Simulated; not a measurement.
# I12Pd2Rb4As, r2SCAN: a self-consistent calculation at fixed positions

Program: an electronic-structure code (development build), plane waves with its own PAW datasets. The cell is a crystal's, with a point defect. It was generated, and needn't be a real material.

## Input

Lengths are in Å, energies in eV and positions fractional. Keys for the starting density, mixing and convergence are left out.

```yaml
crystal:
  lattice:
    - [-5.62595, 11.294153, 5.640557]
    - [5.659647, -0.006995, 5.688245]
    - [5.626658, 5.634434, 0.025994]
  atoms:
    - { symbol: I, position: [0.36881, 0.604499, 0.263325] }
    - { symbol: I, position: [0.882326, 0.117026, 0.24691] }
    - { symbol: I, position: [0.112322, 0.875115, 0.238178] }
    - { symbol: I, position: [0.613221, 0.390233, 0.24816] }
    - { symbol: I, position: [0.127203, 0.869734, 0.766825] }
    - { symbol: I, position: [0.595323, 0.401802, 0.785201] }
    - { symbol: I, position: [0.388319, 0.613562, 0.772197] }
    - { symbol: I, position: [0.866668, 0.114551, 0.764317] }
    - { symbol: I, position: [0.107395, 0.353846, 0.792887] }
    - { symbol: I, position: [0.620301, 0.854939, 0.796536] }
    - { symbol: I, position: [0.38679, 0.174292, 0.189898] }
    - { symbol: I, position: [0.872482, 0.635188, 0.254516] }
    - { symbol: Pd, position: [0.001191, 0.99586, 0.017485] }
    - { symbol: Pd, position: [0.502079, 0.513622, 0.98246] }
    - { symbol: Rb, position: [0.13366, 0.369738, 0.242946] }
    - { symbol: Rb, position: [0.630932, 0.902534, 0.240841] }
    - { symbol: Rb, position: [0.381154, 0.144825, 0.727578] }
    - { symbol: Rb, position: [0.86664, 0.592833, 0.782545] }
    - { symbol: As, position: [0.210278, 0.784858, 0.483748] }
kpoints:
  mp_grid: { grid: [2, 3, 3], shift: [0.5, 0.0, 0.0] }
magnetization:
  spin_polarized: false
scf:
  occupations: { method: fermi_dirac }
  lower_state_search: "off"
hamiltonian:
  pseudopotentials: { kind: paw }
  xc: r2scan
total_charge: 1
basis:
  ecutwfc: 500
```

## Result

- Free energy: -122302.7741 eV per cell, -6436.9881 eV per atom (its zero depends on the PAW datasets)
- Energy extrapolated to zero smearing: -122302.6430 eV per cell
- Valence electrons: 290
- k-points at the start of the run: 9
- Spin: not polarised

Electrons near each atom are the smooth valence density's integral over a sphere (radii in Å: I 1.40, Pd 1.40, Rb 1.40, As 1.40). The spheres may overlap, only waves up to 11 Å⁻¹ are summed, and the values aren't ionic charges.

| Atom | Electrons |
|---|---|
| I 1 | 15.08 |
| I 2 | 15.06 |
| I 3 | 15.20 |
| I 4 | 15.07 |
| I 5 | 15.10 |
| I 6 | 15.28 |
| I 7 | 15.16 |
| I 8 | 15.02 |
| I 9 | 15.09 |
| I 10 | 15.07 |
| I 11 | 15.11 |
| I 12 | 15.04 |
| Pd 13 | 17.34 |
| Pd 14 | 17.71 |
| Rb 15 | 7.44 |
| Rb 16 | 7.43 |
| Rb 17 | 7.43 |
| Rb 18 | 7.43 |
| As 19 | 13.75 |

Long-wave Fourier components of the smooth valence density, as its integral over the cell times exp(-iG·r), in electrons:

| h k l | d, Å | Re | Im |
|---|---|---|---|
| 1 0 0 | 13.016 | 0.12 | -13.2 |
| 0 1 0 | 6.842 | -4.49 | 12.3 |
| 0 1 1 | 6.811 | -3.16 | -18.1 |
| 1 0 1 | 6.795 | -7.48 | 5.14 |
| 1 -1 0 | 6.545 | 39.6 | -3.89 |
| 1 1 1 | 6.534 | 28.8 | -3.38 |
| 2 0 0 | 6.508 | 35.7 | -5.59 |
| 0 0 1 | 6.494 | 42.0 | -2.31 |
| 1 1 0 | 5.663 | 75.9 | 5.84 |
| 2 0 1 | 5.643 | 72.0 | 4.47 |
| 1 -1 -1 | 5.635 | 74.8 | 7.75 |
| 2 1 1 | 5.192 | -5.04 | 3.35 |
| 2 -1 0 | 5.189 | -20.0 | 10.5 |
| 1 0 -1 | 5.159 | -5.43 | 18.5 |

This state isn't known to be the ground state.
